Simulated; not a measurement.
# Pt7K4Ge2, a composed functional: a self-consistent calculation at fixed positions

Program: an electronic-structure code (development build), plane waves with its own PAW datasets. The cell is a known structure type with other elements put in, at an estimated volume. It was generated, and needn't be a real material.

## Input

Lengths are in Å, energies in eV and positions fractional. Keys for the starting density, mixing and convergence are left out.

```yaml
crystal:
  lattice:
    - [6.33379, 0.0, 0.0]
    - [-3.166895, 5.485224, 0.0]
    - [0.0, -3.656813, 9.191949]
  atoms:
    - { symbol: Pt, position: [0.0, 0.0, 0.0] }
    - { symbol: K, position: [0.189, 0.378, 0.567] }
    - { symbol: K, position: [0.811, 0.622, 0.433] }
    - { symbol: Pt, position: [0.77663, 0.98606, 0.76269] }
    - { symbol: Pt, position: [0.77663, 0.55326, 0.76269] }
    - { symbol: Pt, position: [0.20943, 0.98606, 0.76269] }
    - { symbol: Pt, position: [0.22337, 0.01394, 0.23731] }
    - { symbol: Pt, position: [0.79057, 0.01394, 0.23731] }
    - { symbol: Pt, position: [0.22337, 0.44674, 0.23731] }
    - { symbol: Ge, position: [0.4551, 0.9102, 0.3653] }
    - { symbol: Ge, position: [0.5449, 0.0898, 0.6347] }
    - { symbol: K, position: [0.3144, 0.6288, 0.9432] }
    - { symbol: K, position: [0.6856, 0.3712, 0.0568] }
kpoints:
  mp_grid: { grid: [4, 4, 2], shift: [0.0, 0.5, 0.5] }
magnetization:
  spin_polarized: false
scf:
  occupations: { method: fermi_dirac, width: 0.032 }
  lower_state_search: "off"
hamiltonian:
  pseudopotentials: { kind: paw }
  xc: { exchange: r2scan, correlation: pbesol }
basis:
  ecutwfc: 500
```

## Result

- Free energy: -102655.1123 eV per cell, -7896.5471 eV per atom (its zero depends on the PAW datasets)
- Energy extrapolated to zero smearing: -102655.0992 eV per cell
- Valence electrons: 190
- k-points at the start of the run: 10
- Spin: not polarised

Electrons near each atom are the smooth valence density's integral over a sphere (radii in Å: Pt 1.40, K 1.40, Ge 1.40). The spheres may overlap, only waves up to 11 Å⁻¹ are summed, and the values aren't ionic charges.

| Atom | Electrons |
|---|---|
| Pt 1 | 17.03 |
| K 2 | 7.84 |
| K 3 | 7.84 |
| Pt 4 | 16.97 |
| Pt 5 | 16.97 |
| Pt 6 | 16.97 |
| Pt 7 | 16.97 |
| Pt 8 | 16.97 |
| Pt 9 | 16.97 |
| Ge 10 | 13.36 |
| Ge 11 | 13.36 |
| K 12 | 7.84 |
| K 13 | 7.84 |

Long-wave Fourier components of the smooth valence density, as its integral over the cell times exp(-iG·r), in electrons:

| h k l | d, Å | Re | Im |
|---|---|---|---|
| 0 0 1 | 9.192 | 7.92 | 0.00 |
| 0 1 -1 | 5.380 | 9.42 | 0.00 |
| 1 0 0 | 5.380 | 9.41 | 0.00 |
| 1 -1 0 | 5.380 | 9.41 | 0.00 |
| 0 1 0 | 5.097 | 47.0 | 0.00 |
| 1 0 -1 | 5.097 | 47.0 | 0.00 |
| 1 -1 1 | 5.097 | 47.0 | 0.00 |
| 0 0 2 | 4.596 | -54.7 | 0.00 |
| 0 1 -2 | 4.292 | -3.13 | 0.00 |
| 1 0 1 | 4.292 | -3.15 | 0.00 |
| 1 -1 -1 | 4.292 | -3.15 | 0.00 |
| 1 0 -2 | 3.889 | -0.84 | 0.00 |
| 1 -1 2 | 3.889 | -0.84 | 0.00 |
| 0 1 1 | 3.889 | -0.84 | 0.00 |

This state isn't known to be the ground state.
